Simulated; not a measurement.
# Mn2F4Ag2Cl2N2H6, PBE: a self-consistent calculation at fixed positions

Program: an electronic-structure code (development build), plane waves with its own PAW datasets. The cell is a stack of two films. It was generated, and needn't be a real material.

## Input

Lengths are in Å, energies in eV and positions fractional. Keys for the starting density, mixing and convergence are left out.

```yaml
crystal:
  lattice:
    - [3.66594, 0.108404, -0.176782]
    - [0.626188, 6.791423, 0.236706]
    - [-0.483233, 0.387884, 9.614509]
  atoms:
    - { symbol: Mn, position: [0.960726, 0.040695, 0.058525] }
    - { symbol: Mn, position: [0.469926, 0.53293, 0.064508] }
    - { symbol: F, position: [0.939505, 0.357428, 0.063412] }
    - { symbol: F, position: [0.439226, 0.54647, 0.246584] }
    - { symbol: F, position: [0.968351, 0.736588, 0.055953] }
    - { symbol: F, position: [0.435129, 0.053457, 0.184689] }
    - { symbol: Ag, position: [0.751494, 0.350702, 0.930308] }
    - { symbol: Ag, position: [0.063704, 0.278972, 0.621395] }
    - { symbol: Cl, position: [0.374614, 0.081939, 0.921855] }
    - { symbol: Cl, position: [0.440519, 0.542035, 0.618016] }
    - { symbol: "N", position: [0.951824, 0.622326, 0.927981] }
    - { symbol: "N", position: [0.865845, 0.995159, 0.60844] }
    - { symbol: H, position: [0.76529, 0.750831, 0.926156] }
    - { symbol: H, position: [0.032785, 0.884871, 0.614143] }
    - { symbol: H, position: [0.060898, 0.635579, 0.40613] }
    - { symbol: H, position: [0.740163, 0.990573, 0.706649] }
    - { symbol: H, position: [0.741203, 0.99639, 0.527168] }
    - { symbol: H, position: [0.070729, 0.636594, 0.836067] }
kpoints:
  mp_grid: { grid: [5, 3, 2], shift: [0.0, 0.5, 0.0] }
magnetization:
  spin_polarized: false
scf:
  occupations: { method: fermi_dirac }
  lower_state_search: "off"
hamiltonian:
  pseudopotentials: { kind: paw }
  xc: pbe
basis:
  ecutwfc: 420
```

## Result

- Free energy: -29208.7351 eV per cell, -1622.7075 eV per atom (its zero depends on the PAW datasets)
- Energy extrapolated to zero smearing: -29208.5103 eV per cell
- Valence electrons: 126
- k-points at the start of the run: 16
- Spin: not polarised

Electrons near each atom are the smooth valence density's integral over a sphere (radii in Å: Mn 1.40, F 0.96, Ag 1.40, Cl 1.28, N 1.02, H 0.66). The spheres may overlap, only waves up to 11 Å⁻¹ are summed, and the values aren't ionic charges.

| Atom | Electrons |
|---|---|
| Mn 1 | 14.79 |
| Mn 2 | 15.33 |
| F 3 | 7.79 |
| F 4 | 6.66 |
| F 5 | 6.85 |
| F 6 | 6.64 |
| Ag 7 | 21.17 |
| Ag 8 | 18.06 |
| Cl 9 | 6.46 |
| Cl 10 | 6.17 |
| N 11 | 5.50 |
| N 12 | 5.69 |
| H 13 | 0.97 |
| H 14 | 1.20 |
| H 15 | 0.44 |
| H 16 | 0.82 |
| H 17 | 1.29 |
| H 18 | 0.94 |

Long-wave Fourier components of the smooth valence density, as its integral over the cell times exp(-iG·r), in electrons:

| h k l | d, Å | Re | Im |
|---|---|---|---|
| 0 0 1 | 9.556 | 45.4 | 6.11 |
| 0 1 0 | 6.752 | -16.4 | -25.6 |
| 0 1 1 | 5.743 | 7.45 | -3.46 |
| 0 1 -1 | 5.312 | -22.4 | 1.03 |
| 0 0 2 | 4.778 | 34.8 | -36.0 |
| 0 1 2 | 4.062 | -11.8 | -11.6 |
| 0 1 -2 | 3.757 | 1.44 | -2.10 |
| 1 0 0 | 3.625 | 14.1 | 8.49 |
| 1 0 -1 | 3.515 | 5.40 | 0.82 |
| 1 1 0 | 3.378 | 20.9 | -13.1 |
| 0 2 0 | 3.376 | 15.5 | -3.88 |
| 1 0 1 | 3.276 | -5.89 | 30.9 |
| 0 2 1 | 3.269 | 1.61 | -21.5 |
| 1 1 -1 | 3.244 | 10.8 | 4.57 |

This state isn't known to be the ground state.
